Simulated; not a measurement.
# DyAg, r2SCAN: a self-consistent calculation at fixed positions

Program: an electronic-structure code (development build), plane waves with its own PAW datasets. The cell matches entry 1509295 of the Crystallography Open Database, at 0.996 times its volume per atom.

## Input

Lengths are in Å, energies in eV and positions fractional. Keys for the starting density, mixing and convergence are left out.

```yaml
crystal:
  lattice:
    - [3.617813, 0.0, 0.0]
    - [0.0, 3.617813, 0.0]
    - [0.0, 0.0, 3.617813]
  atoms:
    - { symbol: Dy, position: [0.5, 0.5, 0.5] }
    - { symbol: Ag, position: [0.0, 0.0, 0.0] }
kpoints:
  mp_grid: { grid: [5, 5, 5], shift: [0.0, 0.0, 0.0] }
magnetization:
  spin_polarized: false
scf:
  occupations: { method: fermi_dirac }
  lower_state_search: "off"
hamiltonian:
  pseudopotentials: { kind: paw }
  xc: r2scan
basis:
  ecutwfc: 500
```

## Result

- Free energy: -18217.8780 eV per cell, -9108.9390 eV per atom (its zero depends on the PAW datasets)
- Energy extrapolated to zero smearing: -18217.7279 eV per cell
- Valence electrons: 39
- k-points at the start of the run: 10
- Spin: not polarised

Electrons near each atom are the smooth valence density's integral over a sphere (radii in Å: Dy 1.40, Ag 1.40). The spheres may overlap, only waves up to 11 Å⁻¹ are summed, and the values aren't ionic charges.

| Atom | Electrons |
|---|---|
| Dy 1 | 17.81 |
| Ag 2 | 18.19 |

Long-wave Fourier components of the smooth valence density, as its integral over the cell times exp(-iG·r), in electrons:

| h k l | d, Å | Re | Im |
|---|---|---|---|
| 0 0 1 | 3.618 | 0.08 | 0.00 |
| 0 1 0 | 3.618 | 0.08 | 0.00 |
| 1 0 0 | 3.618 | 0.08 | 0.00 |
| 0 1 1 | 2.558 | 22.2 | 0.00 |
| 0 1 -1 | 2.558 | 22.2 | 0.00 |
| 1 0 1 | 2.558 | 22.2 | 0.00 |
| 1 0 -1 | 2.558 | 22.2 | 0.00 |
| 1 1 0 | 2.558 | 22.2 | 0.00 |
| 1 -1 0 | 2.558 | 22.2 | 0.00 |
| 1 1 1 | 2.089 | -0.45 | 0.00 |
| 1 1 -1 | 2.089 | -0.45 | 0.00 |
| 1 -1 1 | 2.089 | -0.45 | 0.00 |
| 1 -1 -1 | 2.089 | -0.45 | 0.00 |
| 0 0 2 | 1.809 | 14.8 | 0.00 |

A later search on this cell and these settings reached a state 124 meV per atom lower, so the state above isn't the ground state.
